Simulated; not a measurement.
# CsTbN3O6, PBE: a self-consistent calculation at fixed positions

Program: an electronic-structure code (development build), plane waves with its own PAW datasets. The cell is a known structure type with other elements put in, then strained and with its atoms displaced. It was generated, and needn't be a real material.

## Input

Lengths are in Å, energies in eV and positions fractional. Keys for the starting density, mixing and convergence are left out.

```yaml
crystal:
  lattice:
    - [5.157246, -0.009328, -0.048542]
    - [-0.009328, 5.38297, -0.108944]
    - [-0.048542, -0.108944, 5.379998]
  atoms:
    - { symbol: Cs, position: [0.016845, 0.987489, 0.985252] }
    - { symbol: Tb, position: [0.483612, 0.499377, 0.505254] }
    - { symbol: "N", position: [0.01542, 0.497585, 0.507287] }
    - { symbol: "N", position: [0.490128, 0.991538, 0.494363] }
    - { symbol: "N", position: [0.508802, 0.483009, 0.002273] }
    - { symbol: O, position: [0.990337, 0.227211, 0.50609] }
    - { symbol: O, position: [0.992253, 0.763302, 0.508749] }
    - { symbol: O, position: [0.479678, 4.1e-05, 0.253426] }
    - { symbol: O, position: [0.491253, 0.991419, 0.761973] }
    - { symbol: O, position: [0.239954, 0.506714, 0.998269] }
    - { symbol: O, position: [0.752436, 0.503935, 0.005437] }
kpoints:
  mp_grid: { grid: [4, 4, 4], shift: [0.0, 0.0, 0.0] }
magnetization:
  spin_polarized: false
scf:
  occupations: { method: fermi_dirac }
  lower_state_search: "off"
hamiltonian:
  pseudopotentials: { kind: paw }
  xc: pbe
basis:
  ecutwfc: 420
```

## Result

- Free energy: -20148.7671 eV per cell, -1831.7061 eV per atom (its zero depends on the PAW datasets)
- Energy extrapolated to zero smearing: -20148.2800 eV per cell
- Valence electrons: 79
- k-points at the start of the run: 36
- Spin: not polarised

Electrons near each atom are the smooth valence density's integral over a sphere (radii in Å: Cs 1.40, Tb 1.40, N 1.02, O 0.95). The spheres may overlap, only waves up to 11 Å⁻¹ are summed, and the values aren't ionic charges.

| Atom | Electrons |
|---|---|
| Cs 1 | 6.76 |
| Tb 2 | 16.78 |
| N 3 | 5.07 |
| N 4 | 5.37 |
| N 5 | 5.60 |
| O 6 | 5.54 |
| O 7 | 5.57 |
| O 8 | 5.77 |
| O 9 | 5.56 |
| O 10 | 5.61 |
| O 11 | 5.85 |

Long-wave Fourier components of the smooth valence density, as its integral over the cell times exp(-iG·r), in electrons:

| h k l | d, Å | Re | Im |
|---|---|---|---|
| 0 1 0 | 5.380 | -12.5 | 0.79 |
| 0 0 1 | 5.376 | -13.6 | 1.48 |
| 1 0 0 | 5.157 | -13.0 | -3.12 |
| 0 1 -1 | 3.882 | 4.25 | 0.22 |
| 1 0 -1 | 3.756 | 4.43 | 0.49 |
| 1 -1 0 | 3.730 | 4.76 | -0.20 |
| 0 1 1 | 3.728 | 3.24 | -0.02 |
| 1 1 0 | 3.715 | 5.15 | 0.55 |
| 1 0 1 | 3.687 | 4.20 | 1.88 |
| 1 1 -1 | 3.117 | -0.21 | -1.83 |
| 1 -1 1 | 3.086 | -1.52 | -2.26 |
| 1 -1 -1 | 3.044 | -0.16 | -3.40 |
| 1 1 1 | 2.999 | -1.21 | -0.55 |
| 0 2 0 | 2.690 | 29.4 | 0.97 |

This state isn't known to be the ground state.
